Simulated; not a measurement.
# Ag4Se6Te2, r2SCAN with spin-orbit coupling: a self-consistent calculation at fixed positions

Program: an electronic-structure code (development build), plane waves with its own PAW datasets. The cell is a known structure type with other elements put in, then strained and with its atoms displaced. It was generated, and needn't be a real material.

## Input

Lengths are in Å, energies in eV and positions fractional. Keys for the starting density, mixing and convergence are left out.

```yaml
crystal:
  lattice:
    - [3.399953, 6.044241, 0.048763]
    - [3.623004, -6.17504, 0.007629]
    - [3.237273, -0.086283, -7.181992]
  atoms:
    - { symbol: Ag, position: [0.471956, 0.910299, 0.889229] }
    - { symbol: Ag, position: [0.968158, 0.529829, 0.3215] }
    - { symbol: Se, position: [0.830679, 0.035354, 0.596129] }
    - { symbol: Se, position: [0.050003, 0.885602, 0.055362] }
    - { symbol: Ag, position: [0.150313, 0.287741, 0.908686] }
    - { symbol: Ag, position: [0.247667, 0.123698, 0.406025] }
    - { symbol: Te, position: [0.604103, 0.821384, 0.378383] }
    - { symbol: Te, position: [0.782247, 0.600419, 0.960115] }
    - { symbol: Se, position: [0.730824, 0.207027, 0.045331] }
    - { symbol: Se, position: [0.276532, 0.788195, 0.476027] }
    - { symbol: Se, position: [0.537174, 0.417531, 0.548611] }
    - { symbol: Se, position: [0.408279, 0.50743, 0.129392] }
kpoints:
  mp_grid: { grid: [3, 3, 3], shift: [0.0, 0.0, 0.0] }
magnetization:
  noncollinear: true
  spin_orbit: true
scf:
  occupations: { method: fermi_dirac }
hamiltonian:
  pseudopotentials: { kind: paw_fr }
  xc: r2scan
basis:
  ecutwfc: 500
```

## Result

- Free energy: -77198.5328 eV per cell, -6433.2111 eV per atom (its zero depends on the PAW datasets)
- Energy extrapolated to zero smearing: -77198.5274 eV per cell
- Valence electrons: 204
- k-points at the start of the run: 14
- Spin: spinor wavefunctions, with every site's spin moment under 0.01 μB

Electrons near each atom are the smooth valence density's integral over a sphere (radii in Å: Ag 1.40, Se 1.40, Te 1.40). The spheres may overlap, only waves up to 11 Å⁻¹ are summed, and the values aren't ionic charges.

| Atom | Electrons |
|---|---|
| Ag 1 | 17.93 |
| Ag 2 | 17.93 |
| Se 3 | 14.95 |
| Se 4 | 15.24 |
| Ag 5 | 17.97 |
| Ag 6 | 18.09 |
| Te 7 | 14.30 |
| Te 8 | 14.23 |
| Se 9 | 15.05 |
| Se 10 | 15.50 |
| Se 11 | 14.96 |
| Se 12 | 15.20 |

Long-wave Fourier components of the smooth valence density, as its integral over the cell times exp(-iG·r), in electrons:

| h k l | d, Å | Re | Im |
|---|---|---|---|
| 0 0 1 | 7.208 | 6.71 | -20.3 |
| 1 -1 0 | 6.106 | 5.14 | 3.01 |
| 0 1 0 | 5.759 | 5.89 | 3.81 |
| 1 0 0 | 5.614 | -7.28 | -5.01 |
| 0 1 1 | 5.606 | 2.71 | 9.93 |
| 1 0 1 | 5.446 | 3.06 | 2.52 |
| 1 -1 -1 | 4.676 | 12.7 | -0.67 |
| 1 -1 1 | 4.643 | -13.7 | 5.84 |
| 0 1 -1 | 3.864 | -16.9 | -22.4 |
| 1 0 -1 | 3.828 | 16.6 | 15.4 |
| 0 1 2 | 3.727 | 4.14 | 5.85 |
| 1 0 2 | 3.671 | 17.6 | 0.93 |
| 0 0 2 | 3.604 | 59.1 | 25.8 |
| 1 1 1 | 3.506 | -3.57 | 1.25 |

This state isn't known to be the ground state.
